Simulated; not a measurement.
# I3Y3Mg3, r2SCAN: a self-consistent calculation at fixed positions

Program: an electronic-structure code (development build), plane waves with its own PAW datasets. The cell is a known structure type with other elements put in, then strained and with its atoms displaced. It was generated, and needn't be a real material.

## Input

Lengths are in Å, energies in eV and positions fractional. Keys for the starting density, mixing and convergence are left out.

```yaml
crystal:
  lattice:
    - [3.974975, 6.747205, 0.023471]
    - [-4.021084, 6.773826, 0.007007]
    - [0.010088, 0.010782, 4.917565]
  atoms:
    - { symbol: I, position: [0.339008, 0.331669, 0.487022] }
    - { symbol: I, position: [0.645442, 0.695868, 0.498837] }
    - { symbol: "Y", position: [0.572682, 0.412232, 0.999661] }
    - { symbol: "Y", position: [0.429512, 0.998141, 0.058812] }
    - { symbol: "Y", position: [0.01454, 0.574489, 0.986766] }
    - { symbol: I, position: [0.940326, 0.038567, 0.040022] }
    - { symbol: Mg, position: [0.223139, 0.774577, 0.495598] }
    - { symbol: Mg, position: [0.744241, 0.000785, 0.525488] }
    - { symbol: Mg, position: [0.967218, 0.249653, 0.498682] }
kpoints:
  mp_grid: { grid: [3, 3, 4], shift: [0.0, 0.0, 0.0] }
magnetization:
  spin_polarized: false
scf:
  occupations: { method: cold, width: 0.0604 }
  lower_state_search: "off"
hamiltonian:
  pseudopotentials: { kind: paw }
  xc: r2scan
basis:
  ecutwfc: 500
```

## Result

- Free energy: -39942.0762 eV per cell, -4438.0085 eV per atom (its zero depends on the PAW datasets)
- Energy extrapolated to zero smearing: -39942.0761 eV per cell
- Valence electrons: 114
- k-points at the start of the run: 19
- Spin: not polarised

Electrons near each atom are the smooth valence density's integral over a sphere (radii in Å: I 1.40, Y 1.40, Mg 1.40). The spheres may overlap, only waves up to 11 Å⁻¹ are summed, and the values aren't ionic charges.

| Atom | Electrons |
|---|---|
| I 1 | 15.11 |
| I 2 | 15.12 |
| Y 3 | 8.79 |
| Y 4 | 8.77 |
| Y 5 | 8.72 |
| I 6 | 15.14 |
| Mg 7 | 8.80 |
| Mg 8 | 8.91 |
| Mg 9 | 8.84 |

Long-wave Fourier components of the smooth valence density, as its integral over the cell times exp(-iG·r), in electrons:

| h k l | d, Å | Re | Im |
|---|---|---|---|
| 0 1 0 | 6.903 | 5.98 | -3.28 |
| 1 0 0 | 6.862 | -0.39 | 5.91 |
| 1 1 0 | 6.760 | 3.50 | 4.61 |
| 0 0 1 | 4.918 | -16.1 | -5.72 |
| 1 0 1 | 4.008 | 9.03 | 3.49 |
| 0 1 -1 | 4.008 | 8.73 | 0.14 |
| 0 1 1 | 4.003 | 5.56 | -8.38 |
| 1 -1 0 | 3.998 | 15.5 | 12.5 |
| 1 0 -1 | 3.986 | 13.4 | 2.60 |
| 1 1 1 | 3.985 | 8.93 | 1.46 |
| 1 1 -1 | 3.968 | 12.0 | 3.43 |
| 1 2 0 | 3.938 | 21.4 | -3.06 |
| 2 1 0 | 3.915 | 24.2 | 2.21 |
| 0 2 0 | 3.451 | 0.34 | 0.18 |

This state isn't known to be the ground state.
